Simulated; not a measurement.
# YRbS2, a composed functional: a self-consistent calculation at fixed positions

Program: an electronic-structure code (development build), plane waves with its own PAW datasets. The cell is strained, with displaced atoms. It was generated, and needn't be a real material.

## Input

Lengths are in Å, energies in eV and positions fractional. Keys for the starting density, mixing and convergence are left out.

```yaml
crystal:
  lattice:
    - [4.083688, 0.000544, -0.027711]
    - [-2.041373, 3.554567, 0.024931]
    - [-2.093821, 1.208734, 7.785209]
  atoms:
    - { symbol: "Y", position: [0.50369, 0.506961, 0.487377] }
    - { symbol: Rb, position: [0.988999, 0.061866, 0.996029] }
    - { symbol: S, position: [0.219531, 0.735726, 0.715431] }
    - { symbol: S, position: [0.708043, 0.184679, 0.316887] }
kpoints:
  mp_grid: { grid: [5, 5, 3], shift: [0.0, 0.0, 0.0] }
magnetization:
  spin_polarized: false
scf:
  occupations: { method: gaussian, width: 0.0367 }
  lower_state_search: "off"
hamiltonian:
  pseudopotentials: { kind: paw }
  xc: { exchange: r2scan, correlation: pbesol }
basis:
  ecutwfc: 500
```

## Result

- Free energy: -8976.9933 eV per cell, -2244.2483 eV per atom (its zero depends on the PAW datasets)
- Energy extrapolated to zero smearing: -8976.9933 eV per cell
- Valence electrons: 32
- k-points at the start of the run: 38
- Spin: not polarised

Electrons near each atom are the smooth valence density's integral over a sphere (radii in Å: Y 1.40, Rb 1.40, S 1.32). The spheres may overlap, only waves up to 11 Å⁻¹ are summed, and the values aren't ionic charges.

| Atom | Electrons |
|---|---|
| Y 1 | 8.72 |
| Rb 2 | 7.50 |
| S 3 | 5.36 |
| S 4 | 5.48 |

Long-wave Fourier components of the smooth valence density, as the integral over the cell of the density times exp(-iG·r), in electrons:

| h k l | d, Å | Re | Im |
|---|---|---|---|
| 0 0 1 | 7.767 | -5.09 | -0.12 |
| 0 0 2 | 3.884 | 5.86 | 2.55 |
| 0 1 0 | 3.511 | -0.31 | -1.36 |
| 1 -1 -1 | 3.508 | -0.15 | 2.55 |
| 1 0 0 | 3.497 | -1.31 | 0.45 |
| 0 1 1 | 3.406 | 3.97 | -2.51 |
| 1 0 -1 | 3.397 | 4.86 | -2.41 |
| 1 -1 0 | 3.374 | 3.69 | 2.38 |
| 1 -1 -2 | 3.046 | 13.9 | 1.88 |
| 0 1 -1 | 3.026 | 13.7 | -0.61 |
| 1 0 1 | 3.015 | 14.7 | 1.35 |
| 0 1 2 | 2.835 | 1.05 | -1.73 |
| 1 0 -2 | 2.831 | 1.82 | 2.27 |
| 1 -1 1 | 2.799 | 0.64 | 1.04 |

This state isn't known to be the ground state.
